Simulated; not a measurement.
# RuNb, PBE: a self-consistent calculation at fixed positions

Program: an electronic-structure code (development build), plane waves with its own PAW datasets. The cell matches entry 1523398 of the Crystallography Open Database, at 1.044 times its volume per atom.

## Input

Lengths are in Å, energies in eV and positions fractional. Keys for the starting density, mixing and convergence are left out.

```yaml
crystal:
  lattice:
    - [3.23035, 0.0, 0.0]
    - [0.0, 3.23035, 0.0]
    - [0.0, 0.0, 3.23035]
  atoms:
    - { symbol: Ru, position: [0.5, 0.5, 0.5] }
    - { symbol: Nb, position: [0.0, 0.0, 0.0] }
kpoints:
  mp_grid: { grid: [6, 6, 6], shift: [0.5, 0.5, 0.5] }
magnetization:
  spin_polarized: false
scf:
  occupations: { method: fermi_dirac }
  lower_state_search: "off"
hamiltonian:
  pseudopotentials: { kind: paw }
  xc: pbe
basis:
  ecutwfc: 420
```

## Result

- Free energy: -10431.2934 eV per cell, -5215.6467 eV per atom (its zero depends on the PAW datasets)
- Energy extrapolated to zero smearing: -10431.2377 eV per cell
- Valence electrons: 29
- k-points at the start of the run: 10
- Spin: not polarised

Electrons near each atom are the smooth valence density's integral over a sphere (radii in Å: Ru 1.40, Nb 1.40). The spheres may overlap, only waves up to 11 Å⁻¹ are summed, and the values aren't ionic charges.

| Atom | Electrons |
|---|---|
| Ru 1 | 15.18 |
| Nb 2 | 11.31 |

Long-wave Fourier components of the smooth valence density, as its integral over the cell times exp(-iG·r), in electrons:

| h k l | d, Å | Re | Im |
|---|---|---|---|
| 0 0 1 | 3.230 | -3.00 | 0.00 |
| 0 1 0 | 3.230 | -3.00 | 0.00 |
| 1 0 0 | 3.230 | -3.00 | 0.00 |
| 0 1 1 | 2.284 | 11.7 | 0.00 |
| 0 1 -1 | 2.284 | 11.7 | 0.00 |
| 1 0 1 | 2.284 | 11.7 | 0.00 |
| 1 0 -1 | 2.284 | 11.7 | 0.00 |
| 1 1 0 | 2.284 | 11.7 | 0.00 |
| 1 -1 0 | 2.284 | 11.7 | 0.00 |
| 1 1 1 | 1.865 | -1.83 | 0.00 |
| 1 1 -1 | 1.865 | -1.83 | 0.00 |
| 1 -1 1 | 1.865 | -1.83 | 0.00 |
| 1 -1 -1 | 1.865 | -1.83 | 0.00 |
| 0 0 2 | 1.615 | 5.99 | 0.00 |

This state isn't known to be the ground state.
